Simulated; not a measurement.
# Mo2Rh6, PBEsol: a self-consistent calculation at fixed positions

Program: an electronic-structure code (development build), plane waves with its own PAW datasets. The cell is strained, with displaced atoms. It was generated, and needn't be a real material.

## Input

Lengths are in Å, energies in eV and positions fractional. Keys for the starting density, mixing and convergence are left out.

```yaml
crystal:
  lattice:
    - [2.716239, 4.695072, -0.001135]
    - [-2.718926, 4.696624, -0.007265]
    - [0.004887, -0.003867, 4.318773]
  atoms:
    - { symbol: Mo, position: [0.343935, 0.312072, 0.24486] }
    - { symbol: Mo, position: [0.651363, 0.680318, 0.750902] }
    - { symbol: Rh, position: [0.809613, 0.842051, 0.245185] }
    - { symbol: Rh, position: [0.159664, 0.662815, 0.745141] }
    - { symbol: Rh, position: [0.317194, 0.833209, 0.263916] }
    - { symbol: Rh, position: [0.177678, 0.172159, 0.73491] }
    - { symbol: Rh, position: [0.820695, 0.317703, 0.240953] }
    - { symbol: Rh, position: [0.642527, 0.198555, 0.753111] }
kpoints:
  mp_grid: { grid: [4, 4, 4], shift: [0.5, 0.0, 0.5] }
magnetization:
  spin_polarized: false
scf:
  occupations: { method: fermi_dirac, width: 0.0583 }
  lower_state_search: "off"
hamiltonian:
  pseudopotentials: { kind: paw }
  xc: pbesol
basis:
  ecutwfc: 420
```

## Result

- Free energy: -47829.0136 eV per cell, -5978.6267 eV per atom (its zero depends on the PAW datasets)
- Energy extrapolated to zero smearing: -47828.9753 eV per cell
- Valence electrons: 130
- k-points at the start of the run: 32
- Spin: not polarised

Electrons near each atom are the smooth valence density's integral over a sphere (radii in Å: Mo 1.40, Rh 1.40). The spheres may overlap, only waves up to 11 Å⁻¹ are summed, and the values aren't ionic charges.

| Atom | Electrons |
|---|---|
| Mo 1 | 12.95 |
| Mo 2 | 12.81 |
| Rh 3 | 16.58 |
| Rh 4 | 16.57 |
| Rh 5 | 16.59 |
| Rh 6 | 16.62 |
| Rh 7 | 16.58 |
| Rh 8 | 16.70 |

Long-wave Fourier components of the smooth valence density, as its integral over the cell times exp(-iG·r), in electrons:

| h k l | d, Å | Re | Im |
|---|---|---|---|
| 0 1 0 | 4.705 | 3.87 | -2.78 |
| 1 0 0 | 4.703 | -1.98 | -0.74 |
| 1 1 0 | 4.696 | 3.29 | 1.93 |
| 0 0 1 | 4.319 | -1.03 | 0.00 |
| 0 1 -1 | 3.186 | -5.81 | 3.58 |
| 1 0 1 | 3.183 | 7.56 | 2.44 |
| 1 1 -1 | 3.182 | 5.15 | 3.78 |
| 1 0 -1 | 3.179 | -7.88 | 3.62 |
| 0 1 1 | 3.177 | 3.94 | -5.39 |
| 1 1 1 | 3.176 | -5.01 | -0.78 |
| 1 -1 0 | 2.718 | -5.58 | -2.87 |
| 1 2 0 | 2.713 | -5.79 | -3.15 |
| 2 1 0 | 2.712 | -5.49 | 0.67 |
| 0 2 0 | 2.353 | -35.6 | 1.39 |

This state isn't known to be the ground state.
